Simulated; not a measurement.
# Ni4Rh3Ga2, a composed functional: a self-consistent calculation at fixed positions

Program: an electronic-structure code (development build), plane waves with its own PAW datasets. The cell is a known structure type with other elements put in, at an estimated volume. It was generated, and needn't be a real material.

## Input

Lengths are in Å, energies in eV and positions fractional. Keys for the starting density, mixing and convergence are left out.

```yaml
crystal:
  lattice:
    - [-9.062828, 0.0, 0.0]
    - [0.0, 0.0, 3.72729]
    - [-0.596984, 3.637605, 1.863645]
  atoms:
    - { symbol: Ni, position: [0.9144, 0.3599, 0.2802] }
    - { symbol: Ni, position: [0.0856, 0.6401, 0.7198] }
    - { symbol: Rh, position: [0.6239, 0.379, 0.242] }
    - { symbol: Rh, position: [0.3761, 0.621, 0.758] }
    - { symbol: Ga, position: [0.3213, 0.214, 0.572] }
    - { symbol: Ga, position: [0.6787, 0.786, 0.428] }
    - { symbol: Rh, position: [0.0, 0.0, 0.0] }
    - { symbol: Ni, position: [0.7395, 0.0843, 0.8314] }
    - { symbol: Ni, position: [0.2605, 0.9157, 0.1686] }
kpoints:
  mp_grid: { grid: [2, 5, 5], shift: [0.5, 0.0, 0.5] }
magnetization:
  spin_polarized: false
scf:
  occupations: { method: methfessel_paxton, width: 0.0103 }
  lower_state_search: "off"
hamiltonian:
  pseudopotentials: { kind: paw }
  xc: { exchange: r2scan, correlation: pbe }
basis:
  ecutwfc: 500
```

## Result

- Free energy: -50195.5036 eV per cell, -5577.2782 eV per atom (its zero depends on the PAW datasets)
- Energy extrapolated to zero smearing: -50195.5036 eV per cell
- Valence electrons: 149
- k-points at the start of the run: 15
- Spin: not polarised

Electrons near each atom are the smooth valence density's integral over a sphere (radii in Å: Ni 1.38, Rh 1.40, Ga 1.40). The spheres may overlap, only waves up to 11 Å⁻¹ are summed, and the values aren't ionic charges.

| Atom | Electrons |
|---|---|
| Ni 1 | 18.05 |
| Ni 2 | 18.05 |
| Rh 3 | 16.86 |
| Rh 4 | 16.86 |
| Ga 5 | 13.45 |
| Ga 6 | 13.45 |
| Rh 7 | 16.76 |
| Ni 8 | 18.03 |
| Ni 9 | 18.03 |

Long-wave Fourier components of the smooth valence density, as its integral over the cell times exp(-iG·r), in electrons:

| h k l | d, Å | Re | Im |
|---|---|---|---|
| 1 0 0 | 8.943 | 9.98 | 0.00 |
| 2 0 0 | 4.472 | -15.8 | 0.00 |
| 0 0 1 | 3.638 | 4.46 | 0.00 |
| 1 0 1 | 3.578 | 27.5 | 0.00 |
| 0 1 0 | 3.317 | 5.55 | 0.00 |
| 0 1 1 | 3.317 | 5.55 | 0.00 |
| 1 0 -1 | 3.194 | -0.61 | 0.00 |
| 1 1 1 | 3.188 | -15.6 | 0.00 |
| 1 -1 0 | 3.188 | -15.6 | 0.00 |
| 2 0 1 | 3.076 | 4.04 | 0.00 |
| 1 1 0 | 3.038 | 22.8 | 0.00 |
| 1 -1 -1 | 3.038 | 22.8 | 0.00 |
| 3 0 0 | 2.981 | 47.4 | 0.00 |
| 2 1 1 | 2.764 | -38.2 | 0.00 |

This state isn't known to be the ground state.
